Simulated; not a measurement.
# Ni4Na8O8, PBE +U: a self-consistent calculation at fixed positions

Program: an electronic-structure code (development build), plane waves with its own PAW datasets. The cell matches entry 1528248 of the Crystallography Open Database, at 0.970 times its volume per atom.

## Input

Lengths are in Å, energies in eV and positions fractional. Keys for the starting density, mixing and convergence are left out.

```yaml
crystal:
  lattice:
    - [1.39563445, 5.01834515, 0.0]
    - [2.7912689, -10.0366903, 0.0]
    - [0.0, 0.0, -8.1956406]
  atoms:
    - { symbol: Ni, position: [0.1219, 0.43905, 0.0], spin: 2.0 }
    - { symbol: Ni, position: [0.1219, 0.93905, 0.0], spin: 2.0 }
    - { symbol: Ni, position: [0.8781, 0.06095, 0.5], spin: 2.0 }
    - { symbol: Ni, position: [0.8781, 0.56095, 0.5], spin: -2.0 }
    - { symbol: Na, position: [0.3944, 0.3028, 0.1526] }
    - { symbol: Na, position: [0.3944, 0.8028, 0.1526] }
    - { symbol: Na, position: [0.6056, 0.1972, 0.6526] }
    - { symbol: Na, position: [0.6056, 0.6972, 0.6526] }
    - { symbol: Na, position: [0.1479, 0.42605, 0.3306] }
    - { symbol: Na, position: [0.1479, 0.92605, 0.3306] }
    - { symbol: Na, position: [0.8521, 0.07395, 0.8306] }
    - { symbol: Na, position: [0.8521, 0.57395, 0.8306] }
    - { symbol: O, position: [0.4799, 0.26005, 0.4099] }
    - { symbol: O, position: [0.4799, 0.76005, 0.4099] }
    - { symbol: O, position: [0.5201, 0.23995, 0.9099] }
    - { symbol: O, position: [0.5201, 0.73995, 0.9099] }
    - { symbol: O, position: [0.2795, 0.36025, 0.5922] }
    - { symbol: O, position: [0.2795, 0.86025, 0.5922] }
    - { symbol: O, position: [0.7205, 0.13975, 0.0922] }
    - { symbol: O, position: [0.7205, 0.63975, 0.0922] }
kpoints:
  mp_grid: { grid: [7, 4, 3], shift: [0.0, 0.0, 0.0] }
magnetization:
  spin_polarized: true
scf:
  occupations: { method: fermi_dirac }
hamiltonian:
  pseudopotentials: { kind: paw }
  xc: pbe
  hubbard:
    projectors: all-electron-ortho-atomic
    sites: [{ species: Ni, l: d, u: 7.25, j: 0.52 }]
basis:
  ecutwfc: 420
```

## Result

- Free energy: -39783.6962 eV per cell, -1989.1848 eV per atom (its zero depends on the PAW datasets)
- Energy extrapolated to zero smearing: -39783.6962 eV per cell
- Valence electrons: 192
- k-points at the start of the run: 43
- Spin: collinear, with every site's spin moment under 0.01 μB

Electrons near each atom are the smooth valence density's integral over a sphere (radii in Å: Ni 1.38, Na 1.40, O 0.95). The spheres may overlap, only waves up to 11 Å⁻¹ are summed, and the values aren't ionic charges.

| Atom | Electrons |
|---|---|
| Ni 1 | 18.57 |
| Ni 2 | 18.57 |
| Ni 3 | 18.57 |
| Ni 4 | 18.57 |
| Na 5 | 8.55 |
| Na 6 | 8.55 |
| Na 7 | 8.55 |
| Na 8 | 8.55 |
| Na 9 | 8.50 |
| Na 10 | 8.50 |
| Na 11 | 8.50 |
| Na 12 | 8.50 |
| O 13 | 5.72 |
| O 14 | 5.72 |
| O 15 | 5.72 |
| O 16 | 5.72 |
| O 17 | 5.71 |
| O 18 | 5.71 |
| O 19 | 5.71 |
| O 20 | 5.71 |

Long-wave Fourier components of the smooth valence density, as its integral over the cell times exp(-iG·r), in electrons:

| h k l | d, Å | Re | Im |
|---|---|---|---|
| 1 -2 0 | 5.018 | 2.00 | 0.00 |
| 1 -2 1 | 4.280 | -2.75 | -41.7 |
| 1 -2 -1 | 4.280 | 2.75 | -41.7 |
| 0 0 2 | 4.098 | 52.4 | -2.95 |
| 1 -1 1 | 3.798 | 0.01 | -0.02 |
| 1 -2 2 | 3.174 | 4.74 | 19.9 |
| 1 -2 -2 | 3.174 | 4.74 | -19.9 |
| 1 -3 1 | 3.029 | 0.01 | 0.02 |
| 0 2 0 | 2.689 | 12.4 | 0.00 |
| 1 0 0 | 2.689 | 12.4 | -0.01 |
| 0 2 1 | 2.555 | 22.2 | 18.9 |
| 0 2 -1 | 2.555 | -22.2 | 18.9 |
| 1 0 1 | 2.555 | -22.2 | -18.9 |
| 1 0 -1 | 2.555 | 22.3 | -18.9 |

This state isn't known to be the ground state.
